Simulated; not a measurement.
# Li2P2H4O4, a composed functional: a self-consistent calculation at fixed positions

Program: an electronic-structure code (development build), plane waves with its own PAW datasets. The cell is a known structure type with other elements put in, at an estimated volume, with no exact symmetry. It was generated, and needn't be a real material.

## Input

Lengths are in Å, energies in eV and positions fractional. Keys for the starting density, mixing and convergence are left out.

```yaml
crystal:
  lattice:
    - [-0.28781957, 5.45237307, 0.01029034]
    - [4.913877, -2.97970835, 0.02291953]
    - [2.05316141, -0.12314576, -6.40413483]
  atoms:
    - { symbol: Li, position: [0.236945, 0.990772, 0.015861] }
    - { symbol: Li, position: [0.779046, 0.002247, 0.996109] }
    - { symbol: P, position: [0.803851, 0.610081, 0.727181] }
    - { symbol: P, position: [0.163823, 0.375177, 0.277131] }
    - { symbol: H, position: [0.665579, 0.720967, 0.566327] }
    - { symbol: H, position: [0.948379, 0.269, 0.410123] }
    - { symbol: H, position: [0.354507, 0.314624, 0.421401] }
    - { symbol: H, position: [0.028013, 0.690094, 0.582153] }
    - { symbol: O, position: [0.913848, 0.830511, 0.867546] }
    - { symbol: O, position: [0.08043, 0.154005, 0.131367] }
    - { symbol: O, position: [0.635565, 0.288522, 0.860987] }
    - { symbol: O, position: [0.387274, 0.741676, 0.142437] }
kpoints:
  mp_grid: { grid: [4, 4, 3], shift: [0.5, 0.5, 0.0] }
magnetization:
  spin_polarized: false
scf:
  occupations: { method: fermi_dirac }
  lower_state_search: "off"
hamiltonian:
  pseudopotentials: { kind: paw }
  xc: { exchange: b88, correlation: vwn5 }
basis:
  ecutwfc: 420
```

## Result

- Free energy: -4342.0769 eV per cell, -361.8397 eV per atom (its zero depends on the PAW datasets)
- Energy extrapolated to zero smearing: -4342.0769 eV per cell
- Valence electrons: 44
- k-points at the start of the run: 24
- Spin: not polarised

Electrons near each atom are the smooth valence density's integral over a sphere (radii in Å: Li 1.40, P 1.39, H 0.66, O 0.95). The spheres may overlap, only waves up to 11 Å⁻¹ are summed, and the values aren't ionic charges.

| Atom | Electrons |
|---|---|
| Li 1 | 3.77 |
| Li 2 | 4.10 |
| P 3 | 7.18 |
| P 4 | 6.27 |
| H 5 | 0.73 |
| H 6 | 0.92 |
| H 7 | 0.72 |
| H 8 | 0.82 |
| O 9 | 5.84 |
| O 10 | 5.80 |
| O 11 | 5.88 |
| O 12 | 5.71 |

Long-wave Fourier components of the smooth valence density, as its integral over the cell times exp(-iG·r), in electrons:

| h k l | d, Å | Re | Im |
|---|---|---|---|
| 0 0 1 | 6.416 | 15.8 | -0.30 |
| 1 -1 0 | 4.877 | 6.45 | -0.29 |
| 0 1 0 | 4.534 | 3.53 | 0.41 |
| 1 0 0 | 4.467 | 5.38 | 1.09 |
| 0 1 1 | 4.367 | 4.95 | -1.16 |
| 1 -1 -1 | 4.233 | -14.0 | -0.81 |
| 1 0 1 | 3.939 | -13.4 | 0.40 |
| 1 -1 1 | 3.607 | 15.9 | -0.28 |
| 1 0 -1 | 3.442 | 14.3 | 0.22 |
| 0 1 -1 | 3.271 | 10.1 | 1.48 |
| 0 0 2 | 3.208 | -0.75 | -0.06 |
| 0 1 2 | 3.089 | 9.56 | -1.49 |
| 1 -1 -2 | 2.909 | -8.57 | -0.15 |
| 1 -2 -1 | 2.834 | -1.36 | 0.37 |

This state isn't known to be the ground state.
